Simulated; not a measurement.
# Cs2I, r2SCAN: a self-consistent calculation at fixed positions

Program: an electronic-structure code (development build), plane waves with its own PAW datasets. The cell is a crystal's, with a point defect. It was generated, and needn't be a real material.

## Input

Lengths are in Å, energies in eV and positions fractional. Keys for the starting density, mixing and convergence are left out.

```yaml
crystal:
  lattice:
    - [9.388953, -0.050475, 0.067821]
    - [-0.025238, 4.617222, 0.033438]
    - [0.03391, 0.033438, 4.54781]
  atoms:
    - { symbol: Cs, position: [0.011369, 0.033766, 0.958774] }
    - { symbol: Cs, position: [0.532271, 0.954732, 0.061873] }
    - { symbol: I, position: [0.253543, 0.48095, 0.49099] }
kpoints:
  mp_grid: { grid: [2, 4, 4], shift: [0.5, 0.0, 0.5] }
magnetization:
  spin_polarized: false
scf:
  occupations: { method: fermi_dirac, width: 0.0586 }
  lower_state_search: "off"
hamiltonian:
  pseudopotentials: { kind: paw }
  xc: r2scan
basis:
  ecutwfc: 500
```

## Result

- Free energy: -18903.1576 eV per cell, -6301.0525 eV per atom (its zero depends on the PAW datasets)
- Energy extrapolated to zero smearing: -18903.1512 eV per cell
- Valence electrons: 35
- k-points at the start of the run: 16
- Spin: not polarised

Electrons near each atom are the smooth valence density's integral over a sphere (radii in Å: Cs 1.40, I 1.40). The spheres may overlap, only waves up to 11 Å⁻¹ are summed, and the values aren't ionic charges.

| Atom | Electrons |
|---|---|
| Cs 1 | 6.67 |
| Cs 2 | 6.67 |
| I 3 | 15.13 |

Long-wave Fourier components of the smooth valence density, as its integral over the cell times exp(-iG·r), in electrons:

| h k l | d, Å | Re | Im |
|---|---|---|---|
| 1 0 0 | 9.388 | -0.20 | -15.0 |
| 2 0 0 | 4.694 | -3.38 | -2.29 |
| 0 1 0 | 4.617 | -3.10 | -1.25 |
| 0 0 1 | 4.547 | -3.47 | -1.40 |
| 1 -1 0 | 4.161 | 2.33 | 15.5 |
| 1 1 0 | 4.125 | -1.41 | 10.9 |
| 1 0 1 | 4.116 | 0.28 | 16.2 |
| 1 0 -1 | 4.069 | 0.83 | 10.1 |
| 2 -1 0 | 3.310 | 17.2 | -3.83 |
| 2 0 1 | 3.290 | 17.0 | -2.00 |
| 2 1 0 | 3.273 | 17.7 | -0.82 |
| 0 1 1 | 3.264 | 17.7 | 1.71 |
| 2 0 -1 | 3.242 | 17.4 | -2.49 |
| 0 1 -1 | 3.216 | 16.4 | 1.26 |

This state isn't known to be the ground state.
